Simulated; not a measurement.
# Sc2Rh2, HSE06: a self-consistent calculation at fixed positions

Program: an electronic-structure code (development build), plane waves with its own PAW datasets. The cell is strained, with displaced atoms. It was generated, and needn't be a real material.

## Input

Lengths are in Å, energies in eV and positions fractional. Keys for the starting density, mixing and convergence are left out.

```yaml
crystal:
  lattice:
    - [3.157957, 0.03866, -3.210622]
    - [0.042158, 3.153715, 0.003498]
    - [3.150258, 0.045657, 3.202923]
  atoms:
    - { symbol: Sc, position: [0.009798, 0.501089, 0.516008] }
    - { symbol: Sc, position: [0.52377, 0.529664, 0.002303] }
    - { symbol: Rh, position: [0.00287, 0.05721, 0.989664], spin: 1.0 }
    - { symbol: Rh, position: [0.514748, 0.01592, 0.458172], spin: -1.0 }
kpoints:
  mp_grid: { grid: [2, 3, 2], shift: [0, 0, 0] }
magnetization:
  spin_polarized: true
scf:
  occupations: { method: fermi_dirac }
hamiltonian:
  pseudopotentials: { kind: paw }
  xc: hse06
basis:
  ecutwfc: 420
```

## Result

The hybrid ran on the mesh above. Its free energy and density were then corrected to a 4×6×4 mesh, by adding the change that a PBE run showed between the two meshes.

- Free energy: -17085.9226 eV per cell, -4271.4807 eV per atom (its zero depends on the PAW datasets)
- Valence electrons: 56
- k-points at the start of the run: 8
- Spin: collinear
- Total spin moment of the cell: about 0.1 μB

Electrons near each atom are the smooth valence density's integral over a sphere (radii in Å: Sc 1.40, Rh 1.40). The spheres may overlap, only waves up to 11 Å⁻¹ are summed, and the values aren't ionic charges. The spin moments are the program's own, from other spheres that don't overlap.

| Atom | Electrons | Spin moment, μB |
|---|---|---|
| Sc 1 | 9.78 | 0.00 |
| Sc 2 | 9.81 | 0.03 |
| Rh 3 | 16.45 | 0.00 |
| Rh 4 | 16.44 | 0.00 |

Long-wave Fourier components of the smooth valence density, as the integral over the cell of the density times exp(-iG·r), in electrons:

| h k l | d, Å | Re | Im |
|---|---|---|---|
| 1 0 0 | 4.502 | 0.13 | 1.77 |
| 0 0 1 | 4.491 | 0.49 | -1.99 |
| 1 0 -1 | 3.207 | 8.72 | -4.28 |
| 1 0 1 | 3.153 | 9.27 | 4.59 |
| 0 1 0 | 3.153 | 8.69 | -3.84 |
| 0 1 1 | 2.606 | -0.21 | -3.73 |
| 1 1 0 | 2.604 | -0.79 | -3.12 |
| 1 -1 0 | 2.562 | -0.54 | 3.53 |
| 0 1 -1 | 2.556 | -0.19 | 0.88 |
| 1 1 1 | 2.260 | 24.5 | -4.28 |
| 2 0 0 | 2.251 | 24.7 | -3.68 |
| 1 -1 -1 | 2.251 | 24.5 | 0.62 |
| 1 1 -1 | 2.246 | 23.2 | -8.14 |
| 0 0 2 | 2.246 | 23.8 | 3.90 |

This state isn't known to be the ground state. The atoms' spin moments are those before the correction to the finer mesh.
